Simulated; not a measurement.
# TeCuCl2, PBE: a self-consistent calculation at fixed positions

Program: an electronic-structure code (development build), plane waves with its own PAW datasets. The cell is a known structure type with other elements put in, at an estimated volume. It was generated, and needn't be a real material.

## Input

Lengths are in Å, energies in eV and positions fractional. Keys for the starting density, mixing and convergence are left out.

```yaml
crystal:
  lattice:
    - [4.78847081, 0.0, 0.0]
    - [1.5850286, 4.5185342, 0.0]
    - [1.5850286, 1.12371021, 4.37657889]
  atoms:
    - { symbol: Te, position: [0.5, 0.5, 0.5] }
    - { symbol: Cu, position: [0.0, 0.0, 0.0], spin: 1, spin_axis: [1.0, 0.0, 0.0] }
    - { symbol: Cl, position: [0.2913, 0.2913, 0.2913] }
    - { symbol: Cl, position: [0.7087, 0.7087, 0.7087] }
kpoints:
  mp_grid: { grid: [4, 4, 4], shift: [0.5, 0.5, 0.5] }
magnetization:
  noncollinear: true
  spin_orbit: false
  spin_spiral: { q: [0.5, 0.0, 0.0] }
scf:
  occupations: { method: fermi_dirac, width: 0.0257 }
hamiltonian:
  pseudopotentials: { kind: paw }
  xc: pbe
basis:
  ecutwfc: 420
```

## Result

- Free energy: -15761.3142 eV per cell, -3940.3286 eV per atom (its zero depends on the PAW datasets)
- Energy extrapolated to zero smearing: -15761.3119 eV per cell
- Valence electrons: 49
- k-points at the start of the run: 20
- Spin: spinor wavefunctions, with every site's spin moment under 0.01 μB

Electrons near each atom are the smooth valence density's integral over a sphere (radii in Å: Te 1.40, Cu 1.40, Cl 1.28). The spheres may overlap, only waves up to 11 Å⁻¹ are summed, and the values aren't ionic charges.

| Atom | Electrons |
|---|---|
| Te 1 | 14.33 |
| Cu 2 | 17.83 |
| Cl 3 | 6.33 |
| Cl 4 | 6.33 |

Long-wave Fourier components of the smooth valence density, as its integral over the cell times exp(-iG·r), in electrons:

| h k l | d, Å | Re | Im |
|---|---|---|---|
| 0 0 1 | 4.377 | 1.88 | 0.00 |
| 1 0 0 | 4.377 | 1.88 | 0.00 |
| 0 1 0 | 4.377 | 1.88 | 0.00 |
| 0 1 1 | 3.570 | 18.7 | 0.00 |
| 1 0 1 | 3.570 | 18.7 | 0.00 |
| 1 1 0 | 3.570 | 18.7 | 0.00 |
| 1 1 1 | 3.564 | 10.8 | 0.00 |
| 1 0 -1 | 2.769 | 28.8 | 0.00 |
| 1 -1 0 | 2.769 | 28.8 | 0.00 |
| 0 1 -1 | 2.769 | 28.8 | 0.00 |
| 1 1 -1 | 2.340 | 4.43 | 0.00 |
| 1 -1 1 | 2.340 | 4.43 | 0.00 |
| 1 -1 -1 | 2.340 | 4.43 | 0.00 |
| 1 1 2 | 2.335 | 22.4 | 0.00 |

This state isn't known to be the ground state.
